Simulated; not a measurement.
# SmPd2Ga2, LDA with spin-orbit coupling: a self-consistent calculation at fixed positions

Program: an electronic-structure code (development build), plane waves with its own PAW datasets. The cell is strained, with displaced atoms. It was generated, and needn't be a real material.

## Input

Lengths are in Å, energies in eV and positions fractional. Keys for the starting density, mixing and convergence are left out.

```yaml
crystal:
  lattice:
    - [0.000488, 4.143044, 0.000745]
    - [4.141698, 0.000488, 0.000487]
    - [2.070492, 2.070846, -5.107224]
  atoms:
    - { symbol: Sm, position: [0.001289, 0.033943, 0.989151], spin: 5, spin_axis: [0.35169, 0.35175, -0.86751] }
    - { symbol: Pd, position: [0.696695, 0.257978, 0.513727], spin: -1, spin_axis: [0.35169, 0.35175, -0.86751] }
    - { symbol: Pd, position: [0.180719, 0.768353, 0.524564], spin: 1, spin_axis: [0.35169, 0.35175, -0.86751] }
    - { symbol: Ga, position: [0.313799, 0.371261, 0.27871] }
    - { symbol: Ga, position: [0.669577, 0.64105, 0.726456] }
kpoints:
  mp_grid: { grid: [5, 5, 4], shift: [0.0, 0.0, 0.5] }
magnetization:
  noncollinear: true
  spin_orbit: true
scf:
  occupations: { method: fermi_dirac }
hamiltonian:
  pseudopotentials: { kind: paw_fr }
  xc: lda
basis:
  ecutwfc: 420
```

## Result

- Free energy: -29166.1381 eV per cell, -5833.2276 eV per atom (its zero depends on the PAW datasets)
- Energy extrapolated to zero smearing: -29165.9864 eV per cell
- Valence electrons: 78
- k-points at the start of the run: 100
- Spin: spinor wavefunctions
- Total spin moment of the cell: about (2.2, 5.4, -0.6) μB

Electrons near each atom are the smooth valence density's integral over a sphere (radii in Å: Sm 1.40, Pd 1.40, Ga 1.40). The spheres may overlap, only waves up to 11 Å⁻¹ are summed, and the values aren't ionic charges. The spin moments are the program's own, under a smooth weight round each atom that overlaps its neighbours', so an atom can show some of a neighbour's spin and they needn't add up to the total.

| Atom | Electrons | Spin moment (x, y, z), μB |
|---|---|---|
| Sm 1 | 13.78 | 1.94, 4.80, -0.54 |
| Pd 2 | 17.65 | 0.01, 0.02, 0.00 |
| Pd 3 | 17.90 | 0.01, 0.02, 0.00 |
| Ga 4 | 12.51 | 0.01, 0.01, 0.00 |
| Ga 5 | 13.19 | 0.01, 0.01, 0.00 |

Long-wave Fourier components of the smooth valence density, as its integral over the cell times exp(-iG·r), in electrons:

| h k l | d, Å | Re | Im |
|---|---|---|---|
| 0 0 1 | 5.108 | -21.7 | 4.60 |
| 1 0 0 | 3.840 | 3.03 | -0.04 |
| 1 0 1 | 3.839 | -6.48 | -0.08 |
| 0 1 0 | 3.839 | -2.24 | -1.82 |
| 0 1 1 | 3.838 | -4.15 | -0.47 |
| 1 1 1 | 2.929 | 3.42 | -5.51 |
| 1 -1 0 | 2.929 | 5.26 | -7.02 |
| 1 0 -1 | 2.631 | 22.1 | -0.35 |
| 0 1 -1 | 2.631 | 21.6 | -2.44 |
| 1 0 2 | 2.630 | 19.0 | 1.15 |
| 0 1 2 | 2.630 | 24.1 | -2.28 |
| 0 0 2 | 2.554 | 11.0 | -3.29 |
| 1 1 0 | 2.542 | 19.8 | 4.30 |
| 1 -1 -1 | 2.541 | 16.8 | 11.3 |

This state isn't known to be the ground state. An open f shell has many self-consistent states, and a run often ends in a higher one.
